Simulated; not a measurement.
# AgSb2P12, a composed functional: a self-consistent calculation at fixed positions

Program: an electronic-structure code (development build), plane waves with its own PAW datasets. The cell is a known structure type with other elements put in, at an estimated volume, with no exact symmetry. It was generated, and needn't be a real material.

## Input

Lengths are in Å, energies in eV and positions fractional. Keys for the starting density, mixing and convergence are left out.

```yaml
crystal:
  lattice:
    - [5.8779159, 0.04621477, -0.01351543]
    - [2.61535543, 5.59489172, -0.02616688]
    - [0.16742218, 2.55386422, 9.55678775]
  atoms:
    - { symbol: Ag, position: [0.493845, 0.503193, 0.512262] }
    - { symbol: Sb, position: [0.728301, 0.012387, 0.238372] }
    - { symbol: Sb, position: [0.274064, 0.966323, 0.769447] }
    - { symbol: P, position: [0.353504, 0.234526, 0.228344] }
    - { symbol: P, position: [0.647476, 0.777463, 0.773232] }
    - { symbol: P, position: [0.762522, 0.254165, 0.371742] }
    - { symbol: P, position: [0.230688, 0.76647, 0.626163] }
    - { symbol: P, position: [0.704225, 0.789336, 0.120892] }
    - { symbol: P, position: [0.308396, 0.222713, 0.856001] }
    - { symbol: P, position: [0.788065, 0.234731, 0.063578] }
    - { symbol: P, position: [0.200458, 0.774237, 0.931368] }
    - { symbol: P, position: [0.684849, 0.765515, 0.420664] }
    - { symbol: P, position: [0.296954, 0.232869, 0.574505] }
    - { symbol: P, position: [0.113961, 0.783613, 0.295933] }
    - { symbol: P, position: [0.879934, 0.193151, 0.710838] }
kpoints:
  mp_grid: { grid: [4, 4, 2], shift: [0.5, 0.0, 0.0] }
magnetization:
  spin_polarized: false
scf:
  occupations: { method: fermi_dirac }
hamiltonian:
  pseudopotentials: { kind: paw }
  xc:
    exchange: { pbe: { weight: 1.0, kappa: 0.659, mu: 0.1344 } }
    correlation: { lda: 1.0 }
basis:
  ecutwfc: 420
```

## Result

- Free energy: -29516.1220 eV per cell, -1967.7415 eV per atom (its zero depends on the PAW datasets)
- Energy extrapolated to zero smearing: -29515.9249 eV per cell
- Valence electrons: 109
- k-points at the start of the run: 16
- Spin: not polarised

Electrons near each atom are the smooth valence density's integral over a sphere (radii in Å: Ag 1.40, Sb 1.40, P 1.39). The spheres may overlap, only waves up to 11 Å⁻¹ are summed, and the values aren't ionic charges.

| Atom | Electrons |
|---|---|
| Ag 1 | 18.57 |
| Sb 2 | 15.19 |
| Sb 3 | 15.40 |
| P 4 | 4.67 |
| P 5 | 4.76 |
| P 6 | 4.47 |
| P 7 | 4.77 |
| P 8 | 4.61 |
| P 9 | 4.62 |
| P 10 | 4.56 |
| P 11 | 4.97 |
| P 12 | 4.65 |
| P 13 | 4.50 |
| P 14 | 4.60 |
| P 15 | 4.55 |

Long-wave Fourier components of the smooth valence density, as its integral over the cell times exp(-iG·r), in electrons:

| h k l | d, Å | Re | Im |
|---|---|---|---|
| 0 0 1 | 9.566 | -16.3 | 1.78 |
| 0 1 0 | 5.391 | 14.4 | 2.03 |
| 0 1 1 | 5.310 | 15.8 | -0.41 |
| 1 0 0 | 5.280 | -20.9 | -0.46 |
| 1 1 0 | 5.037 | 16.2 | 0.97 |
| 1 0 -1 | 4.825 | -13.2 | 2.09 |
| 0 0 2 | 4.783 | -12.0 | -0.83 |
| 1 1 1 | 4.750 | 12.4 | 2.50 |
| 1 0 1 | 4.444 | 42.4 | -0.53 |
| 0 1 -1 | 4.256 | 21.0 | 0.57 |
| 1 1 -1 | 4.212 | -40.7 | -2.75 |
| 0 1 2 | 4.139 | -40.1 | 2.34 |
| 1 1 2 | 3.751 | 19.3 | -2.46 |
| 1 0 -2 | 3.730 | -15.3 | -2.13 |

This state isn't known to be the ground state.
